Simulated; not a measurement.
# Pb2Ti2O6, PBE: a self-consistent calculation at fixed positions

Program: an electronic-structure code (development build), plane waves with its own PAW datasets. The cell matches entry 2107522 of the Crystallography Open Database, at 0.961 times its volume per atom.

## Input

Lengths are in Å, energies in eV and positions fractional. Keys for the starting density, mixing and convergence are left out.

```yaml
crystal:
  lattice:
    - [3.85340989, 0.0, 4.08672856]
    - [0.0, 3.85340989, 0.0]
    - [3.85340989, 0.0, -4.08672856]
  atoms:
    - { symbol: Pb, position: [0.0, 0.0, 0.0] }
    - { symbol: Pb, position: [0.5, 0.0, 0.5] }
    - { symbol: Ti, position: [0.0184, 0.5, 0.4816] }
    - { symbol: Ti, position: [0.5184, 0.5, 0.9816] }
    - { symbol: O, position: [0.305, 0.5, 0.195] }
    - { symbol: O, position: [0.805, 0.5, 0.695] }
    - { symbol: O, position: [0.0545, 0.0, 0.4455] }
    - { symbol: O, position: [0.5545, 0.0, 0.9455] }
    - { symbol: O, position: [0.3045, 0.5, 0.6955] }
    - { symbol: O, position: [0.8045, 0.5, 0.1955] }
kpoints:
  mp_grid: { grid: [3, 5, 3], shift: [0.5, 0.5, 0.5] }
magnetization:
  spin_polarized: false
scf:
  occupations: { method: fermi_dirac }
hamiltonian:
  pseudopotentials: { kind: paw }
  xc: pbe
basis:
  ecutwfc: 420
```

## Result

- Free energy: -32224.6278 eV per cell, -3222.4628 eV per atom (its zero depends on the PAW datasets)
- Energy extrapolated to zero smearing: -32224.6278 eV per cell
- Valence electrons: 88
- k-points at the start of the run: 12
- Spin: not polarised

Electrons near each atom are the smooth valence density's integral over a sphere (radii in Å: Pb 1.40, Ti 1.40, O 0.95). The spheres may overlap, only waves up to 11 Å⁻¹ are summed, and the values aren't ionic charges.

| Atom | Electrons |
|---|---|
| Pb 1 | 11.87 |
| Pb 2 | 11.87 |
| Ti 3 | 12.30 |
| Ti 4 | 12.30 |
| O 5 | 5.73 |
| O 6 | 5.73 |
| O 7 | 5.74 |
| O 8 | 5.74 |
| O 9 | 5.74 |
| O 10 | 5.74 |

Long-wave Fourier components of the smooth valence density, as its integral over the cell times exp(-iG·r), in electrons:

| h k l | d, Å | Re | Im |
|---|---|---|---|
| 1 0 -1 | 4.087 | -6.01 | 10.4 |
| 0 1 0 | 3.853 | -8.69 | 0.00 |
| 1 0 1 | 3.853 | -8.69 | 0.00 |
| 0 0 2 | 2.804 | 20.5 | -2.34 |
| 1 1 -1 | 2.804 | 20.5 | 2.34 |
| 1 -1 -1 | 2.804 | 20.5 | 2.34 |
| 2 0 0 | 2.804 | 20.5 | 2.34 |
| 1 1 1 | 2.725 | 18.3 | 0.00 |
| 1 -1 1 | 2.725 | 18.3 | 0.00 |
| 0 1 2 | 2.267 | 16.2 | 11.1 |
| 0 1 -2 | 2.267 | 16.2 | -11.1 |
| 2 1 0 | 2.267 | 16.2 | -11.1 |
| 2 -1 0 | 2.267 | 16.2 | -11.1 |
| 2 0 -2 | 2.043 | 21.3 | -22.9 |

This state isn't known to be the ground state.
